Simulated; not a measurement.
# HfRb2F6, a composed functional: a self-consistent calculation at fixed positions

Program: an electronic-structure code (development build), plane waves with its own PAW datasets. The cell is a known structure type with other elements put in, then strained and with its atoms displaced. It was generated, and needn't be a real material.

## Input

Lengths are in Å, energies in eV and positions fractional. Keys for the starting density, mixing and convergence are left out.

```yaml
crystal:
  lattice:
    - [3.082147, 5.335642, -0.005411]
    - [-3.089602, 5.339946, -0.003422]
    - [-0.001556, -0.003991, 4.813383]
  atoms:
    - { symbol: Hf, position: [0.025487, 0.979534, 0.01812] }
    - { symbol: Rb, position: [0.348847, 0.331183, 0.683511] }
    - { symbol: Rb, position: [0.661305, 0.661193, 0.321248] }
    - { symbol: F, position: [0.168149, 0.660865, 0.192906] }
    - { symbol: F, position: [0.178627, 0.165245, 0.221955] }
    - { symbol: F, position: [0.687851, 0.155606, 0.19933] }
    - { symbol: F, position: [0.862969, 0.30812, 0.759553] }
    - { symbol: F, position: [0.328252, 0.829409, 0.804924] }
    - { symbol: F, position: [0.844883, 0.831214, 0.831801] }
kpoints:
  mp_grid: { grid: [4, 4, 4], shift: [0.0, 0.5, 0.5] }
magnetization:
  spin_polarized: false
scf:
  occupations: { method: fermi_dirac, width: 0.0319 }
  lower_state_search: "off"
hamiltonian:
  pseudopotentials: { kind: paw }
  xc: { exchange: { rpbe: 0.19, rpw86: 0.81 }, correlation: pbe }
basis:
  ecutwfc: 420
```

## Result

- Free energy: -27277.7072 eV per cell, -3030.8564 eV per atom (its zero depends on the PAW datasets)
- Energy extrapolated to zero smearing: -27277.7072 eV per cell
- Valence electrons: 86
- k-points at the start of the run: 32
- Spin: not polarised

Electrons near each atom are the smooth valence density's integral over a sphere (radii in Å: Hf 1.40, Rb 1.40, F 0.96). The spheres may overlap, only waves up to 11 Å⁻¹ are summed, and the values aren't ionic charges.

| Atom | Electrons |
|---|---|
| Hf 1 | 24.68 |
| Rb 2 | 7.45 |
| Rb 3 | 7.45 |
| F 4 | 6.78 |
| F 5 | 6.72 |
| F 6 | 6.74 |
| F 7 | 6.70 |
| F 8 | 6.78 |
| F 9 | 6.75 |

Long-wave Fourier components of the smooth valence density, as its integral over the cell times exp(-iG·r), in electrons:

| h k l | d, Å | Re | Im |
|---|---|---|---|
| 0 1 0 | 5.346 | 22.6 | 2.37 |
| 1 0 0 | 5.340 | 22.8 | -4.14 |
| 1 1 0 | 5.338 | 23.1 | -0.29 |
| 0 0 1 | 4.813 | 27.2 | -2.70 |
| 1 0 -1 | 3.578 | 24.3 | -1.97 |
| 0 1 -1 | 3.578 | 24.4 | 7.82 |
| 1 1 -1 | 3.578 | 20.5 | 3.73 |
| 0 1 1 | 3.577 | 22.9 | 3.60 |
| 1 0 1 | 3.573 | 21.2 | -4.67 |
| 1 1 1 | 3.572 | 23.8 | 1.63 |
| 1 -1 0 | 3.086 | 14.7 | -3.19 |
| 1 2 0 | 3.085 | 14.9 | 1.81 |
| 2 1 0 | 3.081 | 14.7 | -2.65 |
| 0 2 0 | 2.673 | -3.99 | 2.14 |

This state isn't known to be the ground state.
